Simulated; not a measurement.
# PB, r2SCAN: a self-consistent calculation at fixed positions

Program: an electronic-structure code (development build), plane waves with its own PAW datasets. The cell is strained, with displaced atoms. It was generated, and needn't be a real material.

## Input

Lengths are in Å, energies in eV and positions fractional. Keys for the starting density, mixing and convergence are left out.

```yaml
crystal:
  lattice:
    - [0.029226, 2.261914, 2.218945]
    - [2.188746, 0.014321, 2.23385]
    - [2.193994, 2.282067, 0.009072]
  atoms:
    - { symbol: P, position: [0.27125, 0.298511, 0.193053] }
    - { symbol: B, position: [0.979959, 0.059558, 0.969892] }
kpoints:
  mp_grid: { grid: [7, 7, 7], shift: [0.5, 0.5, 0.0] }
magnetization:
  spin_polarized: false
scf:
  occupations: { method: fermi_dirac }
  lower_state_search: "off"
hamiltonian:
  pseudopotentials: { kind: paw }
  xc: r2scan
basis:
  ecutwfc: 500
```

## Result

- Free energy: -916.4438 eV per cell, -458.2219 eV per atom (its zero depends on the PAW datasets)
- Energy extrapolated to zero smearing: -916.4437 eV per cell
- Valence electrons: 8
- k-points at the start of the run: 172
- Spin: not polarised

Electrons near each atom are the smooth valence density's integral over a sphere (radii in Å: P 1.39, B 1.15). The spheres may overlap, only waves up to 11 Å⁻¹ are summed, and the values aren't ionic charges.

| Atom | Electrons |
|---|---|
| P 1 | 5.41 |
| B 2 | 3.50 |

Long-wave Fourier components of the smooth valence density, as its integral over the cell times exp(-iG·r), in electrons:

| h k l | d, Å | Re | Im |
|---|---|---|---|
| 1 1 1 | 2.584 | 1.29 | 1.16 |
| 0 0 1 | 2.570 | 1.57 | -0.91 |
| 0 1 0 | 2.562 | 0.72 | -1.57 |
| 1 0 0 | 2.539 | 0.99 | -1.02 |
| 1 0 1 | 2.265 | 0.04 | 0.10 |
| 1 1 0 | 2.222 | 0.13 | 0.11 |
| 0 1 1 | 2.176 | 0.09 | -0.17 |
| 0 1 -1 | 1.588 | 0.02 | 0.00 |
| 2 1 1 | 1.584 | -0.07 | 0.06 |
| 1 1 2 | 1.582 | 0.01 | -0.02 |
| 1 2 1 | 1.563 | -0.03 | 0.01 |
| 1 -1 0 | 1.557 | -0.12 | 0.01 |
| 1 0 -1 | 1.546 | -0.08 | 0.09 |
| 2 1 2 | 1.365 | -0.16 | 0.28 |

This state isn't known to be the ground state.
